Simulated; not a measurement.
# Zr4O11NBa4, r2SCAN: a self-consistent calculation at fixed positions

Program: an electronic-structure code (development build), plane waves with its own PAW datasets. The cell is a crystal's, with a point defect. It was generated, and needn't be a real material.

## Input

Lengths are in Å, energies in eV and positions fractional. Keys for the starting density, mixing and convergence are left out.

```yaml
crystal:
  lattice:
    - [4.1549808, 4.1549808, 0.0]
    - [-4.1549808, 4.1549808, 0.0]
    - [0.0, 0.0, 8.3099616]
  atoms:
    - { symbol: Zr, position: [0.0, 0.0, 0.0] }
    - { symbol: Zr, position: [0.0, 0.0, 0.5] }
    - { symbol: Zr, position: [0.5, 0.5, 0.998491032] }
    - { symbol: Zr, position: [0.5, 0.5, 0.501508968] }
    - { symbol: O, position: [0.25, 0.75, 0.0] }
    - { symbol: O, position: [0.25, 0.75, 0.5] }
    - { symbol: O, position: [0.75, 0.25, 0.0] }
    - { symbol: O, position: [0.75, 0.25, 0.5] }
    - { symbol: O, position: [0.25, 0.25, 0.0] }
    - { symbol: O, position: [0.25, 0.25, 0.5] }
    - { symbol: O, position: [0.75, 0.75, 0.0] }
    - { symbol: O, position: [0.75, 0.75, 0.5] }
    - { symbol: O, position: [0.0, 0.0, 0.25] }
    - { symbol: O, position: [0.0, 0.0, 0.75] }
    - { symbol: O, position: [0.5, 0.5, 0.25] }
    - { symbol: "N", position: [0.5, 0.5, 0.75], spin: 1.0 }
    - { symbol: Ba, position: [0.5, 0.0, 0.25] }
    - { symbol: Ba, position: [0.5, 0.0, 0.75] }
    - { symbol: Ba, position: [0.0, 0.5, 0.25] }
    - { symbol: Ba, position: [0.0, 0.5, 0.75] }
kpoints:
  mp_grid: { grid: [3, 3, 2], shift: [0.0, 0.0, 0.5] }
magnetization:
  spin_polarized: true
scf:
  occupations: { method: fermi_dirac }
hamiltonian:
  pseudopotentials: { kind: paw }
  xc: r2scan
basis:
  ecutwfc: 500
```

## Result

- Free energy: -47314.4725 eV per cell, -2365.7236 eV per atom (its zero depends on the PAW datasets)
- Energy extrapolated to zero smearing: -47314.4573 eV per cell
- Valence electrons: 159
- k-points at the start of the run: 9 (the crystal's symmetry wasn't imposed)
- Spin: collinear
- Total spin moment of the cell: about 1.0 μB

Electrons near each atom are the smooth valence density's integral over a sphere (radii in Å: Zr 1.40, O 0.95, N 1.02, Ba 1.40). The spheres may overlap, only waves up to 11 Å⁻¹ are summed, and the values aren't ionic charges. The spin moments are the program's own, from other spheres that don't overlap.

| Atom | Electrons | Spin moment, μB |
|---|---|---|
| Zr 1 | 10.52 | 0.00 |
| Zr 2 | 10.52 | 0.00 |
| Zr 3 | 10.59 | -0.01 |
| Zr 4 | 10.59 | -0.01 |
| O 5 | 5.78 | 0.00 |
| O 6 | 5.78 | 0.00 |
| O 7 | 5.78 | 0.00 |
| O 8 | 5.78 | 0.00 |
| O 9 | 5.78 | 0.04 |
| O 10 | 5.78 | 0.04 |
| O 11 | 5.78 | 0.04 |
| O 12 | 5.78 | 0.04 |
| O 13 | 5.78 | 0.01 |
| O 14 | 5.78 | 0.02 |
| O 15 | 5.78 | 0.00 |
| N 16 | 4.88 | 0.59 |
| Ba 17 | 7.37 | 0.00 |
| Ba 18 | 7.38 | 0.01 |
| Ba 19 | 7.37 | 0.00 |
| Ba 20 | 7.38 | 0.01 |

Long-wave Fourier components of the smooth valence density, as its integral over the cell times exp(-iG·r), in electrons:

| h k l | d, Å | Re | Im |
|---|---|---|---|
| 0 0 1 | 8.310 | 0.00 | -0.84 |
| 0 1 0 | 5.876 | 0.99 | 0.00 |
| 1 0 0 | 5.876 | 0.99 | 0.00 |
| 0 1 1 | 4.798 | 0.00 | 0.92 |
| 0 1 -1 | 4.798 | 0.00 | -0.92 |
| 1 0 1 | 4.798 | 0.00 | 0.92 |
| 1 0 -1 | 4.798 | 0.00 | -0.92 |
| 0 0 2 | 4.155 | 31.9 | 0.00 |
| 1 1 0 | 4.155 | 30.0 | 0.00 |
| 1 -1 0 | 4.155 | 29.7 | 0.00 |
| 1 1 1 | 3.716 | 0.00 | -0.90 |
| 1 1 -1 | 3.716 | 0.00 | 0.90 |
| 1 -1 1 | 3.716 | 0.00 | -1.00 |
| 1 -1 -1 | 3.716 | 0.00 | 1.00 |

This state isn't known to be the ground state.
